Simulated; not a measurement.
# S8Ga2In2Cd2, PBE: a self-consistent calculation at fixed positions

Program: an electronic-structure code (development build), plane waves with its own PAW datasets. The cell is strained, with displaced atoms. It was generated, and needn't be a real material.

## Input

Lengths are in Å, energies in eV and positions fractional. Keys for the starting density, mixing and convergence are left out.

```yaml
crystal:
  lattice:
    - [5.901747, 3.329017, -0.120961]
    - [-1.998448, 3.383054, 0.000517]
    - [-0.197421, -0.11204, 12.743113]
  atoms:
    - { symbol: S, position: [0.976728, 0.015272, 0.349567] }
    - { symbol: S, position: [0.50794, 0.532643, 0.354509] }
    - { symbol: S, position: [0.150577, 0.53988, 0.12913] }
    - { symbol: S, position: [0.648353, 0.990902, 0.093265] }
    - { symbol: Ga, position: [0.167995, 0.54324, 0.285428] }
    - { symbol: Ga, position: [0.641969, 0.98721, 0.255997] }
    - { symbol: In, position: [0.17395, 0.485885, 0.82768] }
    - { symbol: In, position: [0.621862, 0.993353, 0.811259] }
    - { symbol: Cd, position: [0.045141, 0.005964, 0.536992] }
    - { symbol: Cd, position: [0.522051, 0.486643, 0.54347] }
    - { symbol: S, position: [0.336292, 0.029333, 0.923005] }
    - { symbol: S, position: [0.838353, 0.506051, 0.899808] }
    - { symbol: S, position: [0.15444, 0.498623, 0.618978] }
    - { symbol: S, position: [0.671364, 0.986811, 0.604319] }
kpoints:
  mp_grid: { grid: [3, 5, 2], shift: [0.5, 0.0, 0.5] }
magnetization:
  spin_polarized: false
scf:
  occupations: { method: fermi_dirac }
  lower_state_search: "off"
hamiltonian:
  pseudopotentials: { kind: paw }
  xc: pbe
basis:
  ecutwfc: 420
```

## Result

- Free energy: -42490.2871 eV per cell, -3035.0205 eV per atom (its zero depends on the PAW datasets)
- Energy extrapolated to zero smearing: -42490.2135 eV per cell
- Valence electrons: 140
- k-points at the start of the run: 15
- Spin: not polarised

Electrons near each atom are the smooth valence density's integral over a sphere (radii in Å: S 1.32, Ga 1.40, In 1.40, Cd 1.40). The spheres may overlap, only waves up to 11 Å⁻¹ are summed, and the values aren't ionic charges.

| Atom | Electrons |
|---|---|
| S 1 | 5.36 |
| S 2 | 5.38 |
| S 3 | 5.36 |
| S 4 | 5.25 |
| Ga 5 | 12.33 |
| Ga 6 | 12.13 |
| In 7 | 11.46 |
| In 8 | 11.38 |
| Cd 9 | 19.00 |
| Cd 10 | 19.01 |
| S 11 | 5.25 |
| S 12 | 5.19 |
| S 13 | 5.49 |
| S 14 | 5.48 |

Long-wave Fourier components of the smooth valence density, as its integral over the cell times exp(-iG·r), in electrons:

| h k l | d, Å | Re | Im |
|---|---|---|---|
| 0 0 1 | 12.737 | -27.4 | 4.14 |
| 1 0 0 | 6.771 | -4.60 | -4.60 |
| 0 0 2 | 6.369 | -0.05 | 3.95 |
| 1 0 -1 | 6.069 | -2.70 | 3.56 |
| 1 0 1 | 5.893 | -1.04 | 0.12 |
| 1 0 -2 | 4.724 | -1.15 | -2.60 |
| 1 0 2 | 4.559 | 5.97 | 0.65 |
| 0 0 3 | 4.246 | -27.2 | 40.8 |
| 0 1 0 | 3.928 | 0.42 | 2.53 |
| 0 1 -1 | 3.754 | -4.03 | 1.76 |
| 0 1 1 | 3.754 | 6.72 | -0.24 |
| 1 0 -3 | 3.656 | -0.84 | 0.78 |
| 1 0 3 | 3.541 | 4.59 | -0.91 |
| 1 -1 0 | 3.428 | 3.45 | 27.6 |

This state isn't known to be the ground state.
